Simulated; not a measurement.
# AlP, a composed functional: a self-consistent calculation at fixed positions

Program: an electronic-structure code (development build), plane waves with its own PAW datasets. The cell matches entry 9008831 of the Crystallography Open Database, at 0.990 times its volume per atom.

## Input

Lengths are in Å, energies in eV and positions fractional. Keys for the starting density, mixing and convergence are left out.

```yaml
crystal:
  lattice:
    - [0.0, 2.71639, 2.71639]
    - [2.71639, 0.0, 2.71639]
    - [2.71639, 2.71639, 0.0]
  atoms:
    - { symbol: Al, position: [0.0, 0.0, 0.0] }
    - { symbol: P, position: [0.25, 0.25, 0.25] }
kpoints:
  mp_grid: { grid: [6, 6, 6], shift: [0.0, 0.0, 0.0] }
magnetization:
  spin_polarized: false
scf:
  occupations: { method: methfessel_paxton, width: 0.1586 }
  lower_state_search: "off"
hamiltonian:
  pseudopotentials: { kind: paw }
  xc:
    exchange: { pbe: { weight: 1.0, kappa: 1.256, mu: 0.1962 } }
    correlation: pbe
basis:
  ecutwfc: 420
```

## Result

- Free energy: -1290.4436 eV per cell, -645.2218 eV per atom (its zero depends on the PAW datasets)
- Energy extrapolated to zero smearing: -1290.4436 eV per cell
- Valence electrons: 8
- k-points at the start of the run: 16
- Spin: not polarised

Electrons near each atom are the smooth valence density's integral over a sphere (radii in Å: Al 1.40, P 1.39). The spheres may overlap, only waves up to 11 Å⁻¹ are summed, and the values aren't ionic charges.

| Atom | Electrons |
|---|---|
| Al 1 | 2.36 |
| P 2 | 4.80 |

Long-wave Fourier components of the smooth valence density, as its integral over the cell times exp(-iG·r), in electrons:

| h k l | d, Å | Re | Im |
|---|---|---|---|
| 0 0 1 | 3.137 | 0.58 | -2.06 |
| 0 1 0 | 3.137 | 0.58 | -2.06 |
| 1 0 0 | 3.137 | 0.58 | -2.06 |
| 1 1 1 | 3.137 | 0.58 | 2.06 |
| 0 1 1 | 2.716 | -1.14 | 0.00 |
| 1 0 1 | 2.716 | -1.14 | 0.00 |
| 1 1 0 | 2.716 | -1.14 | 0.00 |
| 0 1 -1 | 1.921 | 0.06 | 0.00 |
| 1 0 -1 | 1.921 | 0.06 | 0.00 |
| 1 1 2 | 1.921 | 0.06 | 0.00 |
| 1 2 1 | 1.921 | 0.06 | 0.00 |
| 1 -1 0 | 1.921 | 0.06 | 0.00 |
| 2 1 1 | 1.921 | 0.06 | 0.00 |
| 0 1 2 | 1.638 | -0.20 | -0.18 |

This state isn't known to be the ground state.
